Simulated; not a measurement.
# Cs3AlF6, r2SCAN: a self-consistent calculation at fixed positions

Program: an electronic-structure code (development build), plane waves with its own PAW datasets. The cell matches entry 7713192 of the Crystallography Open Database, at 1.037 times its volume per atom.

## Input

Lengths are in Å, energies in eV and positions fractional. Keys for the starting density, mixing and convergence are left out.

```yaml
crystal:
  lattice:
    - [0.0, 4.729189, 4.729189]
    - [4.729189, 0.0, 4.729189]
    - [4.729189, 4.729189, 0.0]
  atoms:
    - { symbol: Cs, position: [0.25, 0.25, 0.25] }
    - { symbol: Cs, position: [0.75, 0.75, 0.75] }
    - { symbol: Cs, position: [0.0, 0.0, 0.0] }
    - { symbol: Al, position: [0.5, 0.5, 0.5] }
    - { symbol: F, position: [0.3076, 0.6924, 0.3076] }
    - { symbol: F, position: [0.3076, 0.6924, 0.6924] }
    - { symbol: F, position: [0.6924, 0.3076, 0.6924] }
    - { symbol: F, position: [0.6924, 0.3076, 0.3076] }
    - { symbol: F, position: [0.3076, 0.3076, 0.6924] }
    - { symbol: F, position: [0.6924, 0.6924, 0.3076] }
kpoints:
  mp_grid: { grid: [4, 4, 4], shift: [0.0, 0.0, 0.0] }
magnetization:
  spin_polarized: false
scf:
  occupations: { method: fermi_dirac, width: 0.059 }
  lower_state_search: "off"
hamiltonian:
  pseudopotentials: { kind: paw }
  xc: r2scan
basis:
  ecutwfc: 500
```

## Result

- Free energy: -22473.3179 eV per cell, -2247.3318 eV per atom (its zero depends on the PAW datasets)
- Energy extrapolated to zero smearing: -22473.3179 eV per cell
- Valence electrons: 72
- k-points at the start of the run: 8
- Spin: not polarised

Electrons near each atom are the smooth valence density's integral over a sphere (radii in Å: Cs 1.40, Al 1.40, F 0.96). The spheres may overlap, only waves up to 11 Å⁻¹ are summed, and the values aren't ionic charges.

| Atom | Electrons |
|---|---|
| Cs 1 | 6.67 |
| Cs 2 | 6.67 |
| Cs 3 | 6.71 |
| Al 4 | 4.51 |
| F 5 | 6.78 |
| F 6 | 6.78 |
| F 7 | 6.78 |
| F 8 | 6.78 |
| F 9 | 6.78 |
| F 10 | 6.78 |

Long-wave Fourier components of the smooth valence density, as its integral over the cell times exp(-iG·r), in electrons:

| h k l | d, Å | Re | Im |
|---|---|---|---|
| 0 0 1 | 5.461 | -9.58 | 0.00 |
| 0 1 0 | 5.461 | -9.58 | 0.00 |
| 1 0 0 | 5.461 | -9.58 | 0.00 |
| 1 1 1 | 5.461 | -9.58 | 0.00 |
| 0 1 1 | 4.729 | 12.1 | 0.00 |
| 1 0 1 | 4.729 | 12.1 | 0.00 |
| 1 1 0 | 4.729 | 12.1 | 0.00 |
| 0 1 -1 | 3.344 | 5.62 | 0.00 |
| 1 0 -1 | 3.344 | 5.62 | 0.00 |
| 1 1 2 | 3.344 | 5.62 | 0.00 |
| 1 2 1 | 3.344 | 5.62 | 0.00 |
| 1 -1 0 | 3.344 | 5.62 | 0.00 |
| 2 1 1 | 3.344 | 5.62 | 0.00 |
| 0 1 2 | 2.852 | 4.35 | 0.00 |

This state isn't known to be the ground state.
